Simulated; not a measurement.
# Ru4La2, PBE with spin-orbit coupling: a self-consistent calculation at fixed positions

Program: an electronic-structure code (development build), plane waves with its own PAW datasets. The cell matches entry 1539030 of the Crystallography Open Database, at 0.976 times its volume per atom.

## Input

Lengths are in Å, energies in eV and positions fractional. Keys for the starting density, mixing and convergence are left out.

```yaml
crystal:
  lattice:
    - [0.0, 3.820562, 3.820562]
    - [3.820562, 0.0, 3.820562]
    - [3.820562, 3.820562, 0.0]
  atoms:
    - { symbol: Ru, position: [0.625, 0.625, 0.625] }
    - { symbol: Ru, position: [0.125, 0.625, 0.625] }
    - { symbol: Ru, position: [0.625, 0.625, 0.125] }
    - { symbol: Ru, position: [0.625, 0.125, 0.625] }
    - { symbol: La, position: [0.0, 0.0, 0.0] }
    - { symbol: La, position: [0.25, 0.25, 0.25] }
kpoints:
  mp_grid: { grid: [4, 4, 4], shift: [0.0, 0.0, 0.0] }
magnetization:
  noncollinear: true
  spin_orbit: true
scf:
  occupations: { method: cold, width: 0.0629 }
hamiltonian:
  pseudopotentials: { kind: paw_fr }
  xc: pbe
basis:
  ecutwfc: 420
```

## Result

- Free energy: -36032.2752 eV per cell, -6005.3792 eV per atom (its zero depends on the PAW datasets)
- Energy extrapolated to zero smearing: -36032.2721 eV per cell
- Valence electrons: 86
- k-points at the start of the run: 8
- Spin: spinor wavefunctions, with every site's spin moment under 0.01 μB

Electrons near each atom are the smooth valence density's integral over a sphere (radii in Å: Ru 1.40, La 1.40). The spheres may overlap, only waves up to 11 Å⁻¹ are summed, and the values aren't ionic charges.

| Atom | Electrons |
|---|---|
| Ru 1 | 15.23 |
| Ru 2 | 15.23 |
| Ru 3 | 15.23 |
| Ru 4 | 15.23 |
| La 5 | 8.42 |
| La 6 | 8.42 |

Long-wave Fourier components of the smooth valence density, as its integral over the cell times exp(-iG·r), in electrons:

| h k l | d, Å | Re | Im |
|---|---|---|---|
| 0 0 1 | 4.412 | -11.0 | 11.0 |
| 0 1 0 | 4.412 | -11.0 | 11.0 |
| 1 0 0 | 4.412 | -11.0 | 11.0 |
| 1 1 1 | 4.412 | -11.0 | -11.0 |
| 0 1 -1 | 2.701 | 6.40 | 0.00 |
| 1 0 -1 | 2.701 | 6.40 | 0.00 |
| 1 1 2 | 2.701 | 6.40 | 0.00 |
| 1 2 1 | 2.701 | 6.40 | 0.00 |
| 1 -1 0 | 2.701 | 6.40 | 0.00 |
| 2 1 1 | 2.701 | 6.40 | 0.00 |
| 0 1 2 | 2.304 | 12.4 | 12.4 |
| 0 2 1 | 2.304 | 12.4 | 12.4 |
| 1 0 2 | 2.304 | 12.4 | 12.4 |
| 1 1 -1 | 2.304 | 12.4 | -12.4 |

This state isn't known to be the ground state.
